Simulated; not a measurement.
# Cr4V2C4, PBE: a self-consistent calculation at fixed positions

Program: an electronic-structure code (development build), plane waves with its own PAW datasets. The cell is strained, with displaced atoms. It was generated, and needn't be a real material.

## Input

Lengths are in Å, energies in eV and positions fractional. Keys for the starting density, mixing and convergence are left out.

```yaml
crystal:
  lattice:
    - [2.850209, -0.007199, -0.005548]
    - [1.436813, -4.680157, -0.050055]
    - [0.013605, -0.071289, -6.969951]
  atoms:
    - { symbol: Cr, position: [0.14627, 0.715202, 0.931794] }
    - { symbol: Cr, position: [0.860719, 0.290678, 0.427866] }
    - { symbol: Cr, position: [0.864537, 0.281842, 0.073854] }
    - { symbol: Cr, position: [0.149013, 0.717739, 0.566772] }
    - { symbol: V, position: [0.417914, 0.182863, 0.745452] }
    - { symbol: V, position: [0.615265, 0.817326, 0.250385] }
    - { symbol: C, position: [0.764045, 0.485967, 0.748977] }
    - { symbol: C, position: [0.254314, 0.496144, 0.254192] }
    - { symbol: C, position: [0.496983, 0.006173, 0.987521] }
    - { symbol: C, position: [0.487652, 0.998137, 0.505399] }
kpoints:
  mp_grid: { grid: [7, 4, 3], shift: [0.0, 0.5, 0.5] }
magnetization:
  spin_polarized: false
scf:
  occupations: { method: fermi_dirac }
  lower_state_search: "off"
hamiltonian:
  pseudopotentials: { kind: paw }
  xc: pbe
basis:
  ecutwfc: 420
```

## Result

- Free energy: -20341.3275 eV per cell, -2034.1327 eV per atom (its zero depends on the PAW datasets)
- Energy extrapolated to zero smearing: -20341.2036 eV per cell
- Valence electrons: 98
- k-points at the start of the run: 42
- Spin: not polarised

Electrons near each atom are the smooth valence density's integral over a sphere (radii in Å: Cr 1.40, V 1.40, C 1.06). The spheres may overlap, only waves up to 11 Å⁻¹ are summed, and the values aren't ionic charges.

| Atom | Electrons |
|---|---|
| Cr 1 | 14.10 |
| Cr 2 | 14.25 |
| Cr 3 | 14.15 |
| Cr 4 | 14.23 |
| V 5 | 13.47 |
| V 6 | 13.11 |
| C 7 | 3.91 |
| C 8 | 3.94 |
| C 9 | 4.23 |
| C 10 | 4.24 |

Long-wave Fourier components of the smooth valence density, as its integral over the cell times exp(-iG·r), in electrons:

| h k l | d, Å | Re | Im |
|---|---|---|---|
| 0 0 1 | 6.969 | -0.61 | -0.40 |
| 0 1 0 | 4.676 | -1.36 | -0.36 |
| 0 1 1 | 3.920 | 0.35 | 0.58 |
| 0 1 -1 | 3.847 | 0.38 | -0.69 |
| 0 0 2 | 3.484 | 7.60 | -0.14 |
| 0 1 2 | 2.822 | -3.47 | 0.64 |
| 0 1 -2 | 2.767 | -2.07 | 1.72 |
| 1 1 0 | 2.730 | 4.35 | 0.36 |
| 1 0 0 | 2.723 | 5.24 | 0.37 |
| 1 1 1 | 2.550 | -14.5 | 1.04 |
| 1 0 -1 | 2.538 | -15.3 | 1.81 |
| 1 0 1 | 2.534 | 16.1 | -1.39 |
| 1 1 -1 | 2.534 | 14.7 | -0.27 |
| 0 2 0 | 2.338 | -30.2 | 0.78 |

This state isn't known to be the ground state.
